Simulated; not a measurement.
# Se4Ti4, PBE with spin-orbit coupling: a self-consistent calculation at fixed positions

Program: an electronic-structure code (development build), plane waves with its own PAW datasets. The cell is a known structure type with other elements put in, at an estimated volume. It was generated, and needn't be a real material.

## Input

Lengths are in Å, energies in eV and positions fractional. Keys for the starting density, mixing and convergence are left out.

```yaml
crystal:
  lattice:
    - [1.918956, 3.323725, 6.237901]
    - [-1.918956, 3.323725, 0.0]
    - [1.918956, 3.323725, -6.237901]
  atoms:
    - { symbol: Se, position: [0.29165, 0.3334, 0.04165] }
    - { symbol: Se, position: [0.79165, 0.3334, 0.54165] }
    - { symbol: Se, position: [0.2083, 0.6667, 0.4583] }
    - { symbol: Se, position: [0.7083, 0.6667, 0.9583] }
    - { symbol: Ti, position: [0.0, 0.0, 0.0], spin: 1, spin_axis: [0.26201, 0.45381, -0.85171] }
    - { symbol: Ti, position: [0.5, 0.0, 0.5], spin: 1, spin_axis: [0.26201, 0.45381, -0.85171] }
    - { symbol: Ti, position: [0.25, 0.0, 0.75], spin: 1, spin_axis: [0.26201, 0.45381, -0.85171] }
    - { symbol: Ti, position: [0.75, 0.0, 0.25], spin: 1, spin_axis: [0.26201, 0.45381, -0.85171] }
kpoints:
  mp_grid: { grid: [3, 5, 3], shift: [0.5, 0.5, 0.5] }
magnetization:
  noncollinear: true
  spin_orbit: true
scf:
  occupations: { method: fermi_dirac, width: 0.0335 }
hamiltonian:
  pseudopotentials: { kind: paw_fr }
  xc: pbe
total_charge: -2
basis:
  ecutwfc: 420
```

## Result

- Free energy: -31858.6893 eV per cell, -3982.3362 eV per atom (its zero depends on the PAW datasets)
- Energy extrapolated to zero smearing: -31858.6776 eV per cell
- Valence electrons: 114
- k-points at the start of the run: 45 (the crystal's symmetry wasn't imposed)
- Spin: spinor wavefunctions
- Total spin moment of the cell: about (0.0, 0.0, 0.0) μB

Electrons near each atom are the smooth valence density's integral over a sphere (radii in Å: Se 1.40, Ti 1.40). The spheres may overlap, only waves up to 11 Å⁻¹ are summed, and the values aren't ionic charges. The spin moments are the program's own, under a smooth weight round each atom that overlaps its neighbours', so an atom can show some of a neighbour's spin and they needn't add up to the total.

| Atom | Electrons | Spin moment (x, y, z), μB |
|---|---|---|
| Se 1 | 15.34 | 0.00, 0.00, 0.00 |
| Se 2 | 15.34 | 0.00, 0.00, 0.00 |
| Se 3 | 15.34 | 0.00, 0.01, 0.00 |
| Se 4 | 15.34 | 0.00, -0.01, 0.00 |
| Ti 5 | 11.00 | 0.38, -0.85, -0.45 |
| Ti 6 | 11.00 | -0.38, 0.85, 0.45 |
| Ti 7 | 11.00 | -0.41, 0.85, 0.41 |
| Ti 8 | 11.00 | 0.41, -0.85, -0.41 |

Long-wave Fourier components of the smooth valence density, as its integral over the cell times exp(-iG·r), in electrons:

| h k l | d, Å | Re | Im |
|---|---|---|---|
| 0 1 0 | 3.324 | 8.60 | -0.01 |
| 1 0 1 | 3.324 | 8.58 | 0.01 |
| 1 1 1 | 3.324 | 8.61 | 0.01 |
| 2 0 -2 | 3.119 | -14.5 | 0.00 |
| 0 0 2 | 2.933 | 37.2 | 0.03 |
| 1 1 -1 | 2.933 | -37.2 | 0.01 |
| 1 -1 -1 | 2.933 | 37.2 | 0.01 |
| 2 0 0 | 2.933 | -37.2 | -0.03 |
| 0 1 2 | 2.933 | -37.2 | 0.00 |
| 2 1 0 | 2.933 | 37.2 | 0.00 |
| 1 0 -3 | 2.274 | 40.2 | -0.01 |
| 2 1 -2 | 2.274 | 40.3 | -0.01 |
| 2 -1 -2 | 2.274 | 40.3 | 0.01 |
| 3 0 -1 | 2.274 | 40.2 | 0.01 |

This state isn't known to be the ground state.
